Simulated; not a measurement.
# Ti2N2Br2, a composed functional: a self-consistent calculation at fixed positions

Program: an electronic-structure code (development build), plane waves with its own PAW datasets. The cell is strained, with displaced atoms. It was generated, and needn't be a real material. It carries a charge of -1 e.

## Input

Lengths are in Å, energies in eV and positions fractional. Keys for the starting density, mixing and convergence are left out.

```yaml
crystal:
  lattice:
    - [3.982421, -0.015207, 0.009653]
    - [-0.012968, 3.483575, 0.008984]
    - [0.02048, 0.022351, 8.624484]
  atoms:
    - { symbol: Ti, position: [0.019747, 0.512218, 0.0828], spin: 1.0 }
    - { symbol: Ti, position: [0.525787, 0.047614, 0.93356], spin: 1.0 }
    - { symbol: "N", position: [0.980837, 0.958782, 0.970185] }
    - { symbol: "N", position: [0.487217, 0.514895, 0.061353] }
    - { symbol: Br, position: [0.992654, 0.022594, 0.335423] }
    - { symbol: Br, position: [0.492717, 0.4954, 0.662585] }
kpoints:
  mp_grid: { grid: [5, 5, 2], shift: [0, 0, 0] }
magnetization:
  spin_polarized: true
scf:
  occupations: { method: fermi_dirac, width: 0.016 }
hamiltonian:
  pseudopotentials: { kind: paw }
  xc: { exchange: pbesol, correlation: pbesol, exx: { coeff: 0.136 } }
total_charge: -1
basis:
  ecutwfc: 420
```

## Result

- Free energy: -11204.4602 eV per cell, -1867.4100 eV per atom (its zero depends on the PAW datasets)
- Energy extrapolated to zero smearing: -11204.4602 eV per cell
- Valence electrons: 49
- k-points at the start of the run: 26
- Spin: collinear
- Total spin moment of the cell: about 1.0 μB

Electrons near each atom are the smooth valence density's integral over a sphere (radii in Å: Ti 1.40, N 1.02, Br 1.40). The spheres may overlap, only waves up to 11 Å⁻¹ are summed, and the values aren't ionic charges. The spin moments are the program's own, from other spheres that don't overlap.

| Atom | Electrons | Spin moment, μB |
|---|---|---|
| Ti 1 | 11.84 | 0.28 |
| Ti 2 | 11.52 | 0.33 |
| N 3 | 5.10 | -0.02 |
| N 4 | 5.04 | 0.01 |
| Br 5 | 6.15 | 0.00 |
| Br 6 | 6.12 | 0.00 |

Long-wave Fourier components of the smooth valence density, as the integral over the cell of the density times exp(-iG·r), in electrons:

| h k l | d, Å | Re | Im |
|---|---|---|---|
| 0 0 1 | 8.624 | 22.4 | -1.99 |
| 0 0 2 | 4.312 | 13.4 | -2.58 |
| 1 0 0 | 3.982 | 0.06 | 0.49 |
| 1 0 1 | 3.622 | -1.03 | -11.1 |
| 1 0 -1 | 3.609 | 0.88 | 12.1 |
| 0 1 0 | 3.483 | -0.52 | -1.03 |
| 0 1 1 | 3.236 | 0.98 | 3.10 |
| 0 1 -1 | 3.224 | -0.65 | -3.14 |
| 1 0 2 | 2.933 | -2.66 | -2.28 |
| 1 0 -2 | 2.919 | 1.70 | 3.35 |
| 0 0 3 | 2.875 | 12.0 | -1.54 |
| 0 1 2 | 2.717 | 3.47 | 18.0 |
| 0 1 -2 | 2.703 | -0.54 | -17.7 |
| 1 -1 0 | 2.632 | -2.44 | -0.03 |

This state isn't known to be the ground state. A hybrid can settle in a wrong state on a partly filled d or f shell, so these values are doubtful.
